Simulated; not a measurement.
# Sb2Hg2F2Ca2, PBE: a self-consistent calculation at fixed positions

Program: an electronic-structure code (development build), plane waves with its own PAW datasets. The cell is a known structure type with other elements put in, then strained and with its atoms displaced. It was generated, and needn't be a real material.

## Input

Lengths are in Å, energies in eV and positions fractional. Keys for the starting density, mixing and convergence are left out.

```yaml
crystal:
  lattice:
    - [2.821585, 2.80402, 0.004959]
    - [2.805964, -2.788399, 0.009794]
    - [-0.037406, 0.012259, -14.403907]
  atoms:
    - { symbol: Sb, position: [0.240482, 0.257458, 0.992802] }
    - { symbol: Sb, position: [0.754918, 0.75392, 0.002881] }
    - { symbol: Hg, position: [0.258397, 0.771831, 0.895847] }
    - { symbol: Hg, position: [0.740865, 0.276847, 0.098627] }
    - { symbol: F, position: [0.296403, 0.26757, 0.498405] }
    - { symbol: F, position: [0.794725, 0.768896, 0.503292] }
    - { symbol: Ca, position: [0.283437, 0.725017, 0.588974] }
    - { symbol: Ca, position: [0.773297, 0.260393, 0.414065] }
kpoints:
  mp_grid: { grid: [5, 5, 2], shift: [0.0, 0.0, 0.5] }
magnetization:
  spin_polarized: false
scf:
  occupations: { method: fermi_dirac }
  lower_state_search: "off"
hamiltonian:
  pseudopotentials: { kind: paw }
  xc: pbe
basis:
  ecutwfc: 420
```

## Result

- Free energy: -45839.9832 eV per cell, -5729.9979 eV per atom (its zero depends on the PAW datasets)
- Energy extrapolated to zero smearing: -45839.9092 eV per cell
- Valence electrons: 104
- k-points at the start of the run: 25
- Spin: not polarised

Electrons near each atom are the smooth valence density's integral over a sphere (radii in Å: Sb 1.40, Hg 1.40, F 0.96, Ca 1.40). The spheres may overlap, only waves up to 11 Å⁻¹ are summed, and the values aren't ionic charges.

| Atom | Electrons |
|---|---|
| Sb 1 | 13.93 |
| Sb 2 | 13.94 |
| Hg 3 | 19.21 |
| Hg 4 | 19.24 |
| F 5 | 6.74 |
| F 6 | 6.73 |
| Ca 7 | 8.40 |
| Ca 8 | 8.39 |

Long-wave Fourier components of the smooth valence density, as its integral over the cell times exp(-iG·r), in electrons:

| h k l | d, Å | Re | Im |
|---|---|---|---|
| 0 0 1 | 14.404 | 30.3 | 1.17 |
| 0 0 2 | 7.202 | 58.4 | 0.80 |
| 0 0 3 | 4.801 | 0.75 | 0.55 |
| 1 0 0 | 3.978 | -1.17 | 0.10 |
| 0 1 0 | 3.956 | -2.15 | 0.02 |
| 1 0 -1 | 3.837 | -24.7 | 1.28 |
| 1 0 1 | 3.832 | 24.8 | -0.93 |
| 0 1 -1 | 3.819 | 24.1 | -2.43 |
| 0 1 1 | 3.810 | -23.0 | 2.24 |
| 0 0 4 | 3.601 | 1.25 | -0.51 |
| 1 0 -2 | 3.486 | -17.1 | -0.70 |
| 1 0 2 | 3.478 | 17.6 | 3.16 |
| 0 1 -2 | 3.474 | 12.7 | -5.57 |
| 0 1 2 | 3.460 | -14.8 | 3.36 |

This state isn't known to be the ground state.
